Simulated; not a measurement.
# Be2F2Br2, PBE0: a self-consistent calculation at fixed positions

Program: an electronic-structure code (development build), plane waves with its own PAW datasets. The cell is a known structure type with other elements put in, at an estimated volume. It was generated, and needn't be a real material.

## Input

Lengths are in Å, energies in eV and positions fractional. Keys for the starting density, mixing and convergence are left out.

```yaml
crystal:
  lattice:
    - [3.679393, 0.0, 0.0]
    - [0.0, 3.679393, 0.0]
    - [0.0, 0.0, 6.478815]
  atoms:
    - { symbol: Be, position: [0.0, 0.5, 0.2] }
    - { symbol: Be, position: [0.5, 0.0, 0.8] }
    - { symbol: F, position: [0.0, 0.0, 0.0] }
    - { symbol: F, position: [0.5, 0.5, 0.0] }
    - { symbol: Br, position: [0.0, 0.5, 0.65] }
    - { symbol: Br, position: [0.5, 0.0, 0.35] }
kpoints:
  mp_grid: { grid: [3, 3, 2], shift: [0, 0, 0] }
magnetization:
  spin_polarized: false
scf:
  occupations: { method: fermi_dirac }
hamiltonian:
  pseudopotentials: { kind: paw }
  xc: pbe0
basis:
  ecutwfc: 420
```

## Result

The hybrid ran on the mesh above. Its free energy and density were then corrected to a 5×5×3 mesh, by adding the change that a PBE run showed between the two meshes.

- Free energy: -7371.8493 eV per cell, -1228.6415 eV per atom (its zero depends on the PAW datasets)
- Valence electrons: 32
- k-points at the start of the run: 6
- Spin: not polarised

Electrons near each atom are the smooth valence density's integral over a sphere (radii in Å: Be 1.31, F 0.96, Br 1.40). The spheres may overlap, only waves up to 11 Å⁻¹ are summed, and the values aren't ionic charges.

| Atom | Electrons |
|---|---|
| Be 1 | 0.94 |
| Be 2 | 0.94 |
| F 3 | 6.69 |
| F 4 | 6.69 |
| Br 5 | 6.11 |
| Br 6 | 6.11 |

Long-wave Fourier components of the smooth valence density, as its integral over the cell times exp(-iG·r), in electrons:

| h k l | d, Å | Re | Im |
|---|---|---|---|
| 0 0 1 | 6.479 | 7.37 | 0.00 |
| 0 0 2 | 3.239 | 8.83 | 0.00 |
| 0 1 1 | 3.199 | 0.00 | -4.56 |
| 0 1 -1 | 3.199 | 0.00 | 4.56 |
| 1 0 1 | 3.199 | 0.00 | 4.56 |
| 1 0 -1 | 3.199 | 0.00 | -4.56 |
| 1 1 0 | 2.602 | 5.76 | 0.00 |
| 1 -1 0 | 2.602 | 5.76 | 0.00 |
| 0 1 2 | 2.431 | 0.00 | 3.31 |
| 0 1 -2 | 2.431 | 0.00 | -3.31 |
| 1 0 2 | 2.431 | 0.00 | -3.31 |
| 1 0 -2 | 2.431 | 0.00 | 3.31 |
| 1 1 1 | 2.414 | 11.6 | 0.00 |
| 1 1 -1 | 2.414 | 11.6 | 0.00 |

This state isn't known to be the ground state.
